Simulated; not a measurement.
# Cr2N2, PBE +U: a self-consistent calculation at fixed positions

Program: an electronic-structure code (development build), plane waves with its own PAW datasets. The cell is strained, with displaced atoms. It was generated, and needn't be a real material.

## Input

Lengths are in Å, energies in eV and positions fractional. Keys for the starting density, mixing and convergence are left out.

```yaml
crystal:
  lattice:
    - [-1.981944, -0.0799, 2.118273]
    - [1.940265, 0.014185, 2.076594]
    - [0.094085, 4.25916, -0.065714]
  atoms:
    - { symbol: Cr, position: [0.984291, 0.934394, 0.987046], spin: -3.0 }
    - { symbol: Cr, position: [0.505238, 0.562429, 0.432689], spin: 3.0 }
    - { symbol: "N", position: [0.012956, 0.938551, 0.521494], spin: 0.0 }
    - { symbol: "N", position: [0.476332, 0.53711, 0.99193], spin: 0.0 }
kpoints:
  mp_grid: { grid: [6, 6, 4], shift: [0.0, 0.0, 0.5] }
magnetization:
  spin_polarized: true
scf:
  occupations: { method: fermi_dirac, width: 0.0458 }
hamiltonian:
  pseudopotentials: { kind: paw }
  xc: pbe
  hubbard:
    projectors: all-electron-ortho-atomic
    sites: [{ species: Cr, l: d, u_eff: 3.6 }]
    double_counting: amf
basis:
  ecutwfc: 420
```

## Result

- Free energy: -7525.7181 eV per cell, -1881.4295 eV per atom (its zero depends on the PAW datasets)
- Energy extrapolated to zero smearing: -7525.7181 eV per cell
- Valence electrons: 38
- k-points at the start of the run: 72
- Spin: collinear
- Total spin moment of the cell: about 0.0 μB

Electrons near each atom are the smooth valence density's integral over a sphere (radii in Å: Cr 1.40, N 1.02). The spheres may overlap, only waves up to 11 Å⁻¹ are summed, and the values aren't ionic charges. The spin moments are the program's own, from other spheres that don't overlap.

| Atom | Electrons | Spin moment, μB |
|---|---|---|
| Cr 1 | 14.57 | -0.50 |
| Cr 2 | 14.63 | 0.50 |
| N 3 | 5.14 | 0.02 |
| N 4 | 5.23 | -0.02 |

Long-wave Fourier components of the smooth valence density, as its integral over the cell times exp(-iG·r), in electrons:

| h k l | d, Å | Re | Im |
|---|---|---|---|
| 0 0 1 | 4.254 | 0.98 | -2.93 |
| 1 0 0 | 2.891 | -0.02 | 0.43 |
| 0 1 0 | 2.835 | -0.23 | 9.16 |
| 1 0 -1 | 2.454 | 9.65 | -3.91 |
| 0 1 1 | 2.373 | 9.43 | 3.81 |
| 0 1 -1 | 2.346 | 7.70 | -3.74 |
| 1 0 1 | 2.333 | 9.53 | 4.43 |
| 0 0 2 | 2.127 | 16.2 | 6.05 |
| 1 1 0 | 2.096 | 16.9 | 1.03 |
| 1 -1 0 | 1.959 | 15.8 | 0.13 |
| 1 1 -1 | 1.903 | 1.77 | 6.28 |
| 1 1 1 | 1.858 | -0.99 | 3.01 |
| 1 -1 -1 | 1.811 | -0.42 | -0.71 |
| 1 0 -2 | 1.760 | 2.02 | 4.25 |

A later search on this cell and these settings reached a state 7.8 meV per atom lower, so the state above isn't the ground state.
